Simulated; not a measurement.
# SeOH2, r2SCAN: a self-consistent calculation at fixed positions

Program: an electronic-structure code (development build), plane waves with its own PAW datasets. The system is an isolated atom, molecule or cluster in a periodic box.

## Input

Lengths are in Å, energies in eV and positions fractional. Keys for the starting density, mixing and convergence are left out.

```yaml
crystal:
  lattice:
    - [9.530087, 0.0, 0.0]
    - [0.0, 9.209078, 0.0]
    - [0.0, 0.0, 11.097822]
  atoms:
    - { symbol: Se, position: [0.467889294, 0.55384446, 0.577460881] }
    - { symbol: O, position: [0.431127317, 0.456508956, 0.430747908] }
    - { symbol: H, position: [0.568872683, 0.44615554, 0.629775905] }
    - { symbol: H, position: [0.480405867, 0.497666786, 0.370224095] }
kpoints:
  mp_grid: { grid: [1, 1, 1], shift: [0.0, 0.0, 0.0] }
magnetization:
  spin_polarized: false
scf:
  occupations: { method: fermi_dirac }
  lower_state_search: "off"
hamiltonian:
  pseudopotentials: { kind: paw }
  xc: r2scan
basis:
  ecutwfc: 500
```

## Result

- Free energy: -6076.7181 eV per cell, -1519.1795 eV per atom (its zero depends on the PAW datasets)
- Energy extrapolated to zero smearing: -6076.7181 eV per cell
- Valence electrons: 24
- k-points at the start of the run: 1
- Spin: not polarised

Electrons near each atom are the smooth valence density's integral over a sphere (radii in Å: Se 1.40, O 0.95, H 0.66). The spheres may overlap, only waves up to 11 Å⁻¹ are summed, and the values aren't ionic charges.

| Atom | Electrons |
|---|---|
| Se 1 | 15.19 |
| O 2 | 5.85 |
| H 3 | 0.69 |
| H 4 | 1.24 |

Long-wave Fourier components of the smooth valence density, as its integral over the cell times exp(-iG·r), in electrons:

| h k l | d, Å | Re | Im |
|---|---|---|---|
| 0 0 1 | 11.098 | -20.4 | 4.75 |
| 1 0 0 | 9.530 | -22.0 | -5.35 |
| 0 1 0 | 9.209 | -21.7 | 3.07 |
| 1 0 1 | 7.230 | 18.7 | 0.11 |
| 1 0 -1 | 7.230 | 18.7 | 9.20 |
| 0 1 1 | 7.087 | 15.7 | -6.86 |
| 0 1 -1 | 7.087 | 21.2 | 1.52 |
| 1 1 0 | 6.622 | 20.3 | 1.90 |
| 1 -1 0 | 6.622 | 19.6 | 7.90 |
| 1 1 1 | 5.687 | -14.6 | 3.14 |
| 1 1 -1 | 5.687 | -19.8 | -6.47 |
| 1 -1 1 | 5.687 | -19.3 | -3.64 |
| 1 -1 -1 | 5.687 | -14.1 | -10.1 |
| 0 0 2 | 5.549 | 11.5 | -7.40 |

This state isn't known to be the ground state.
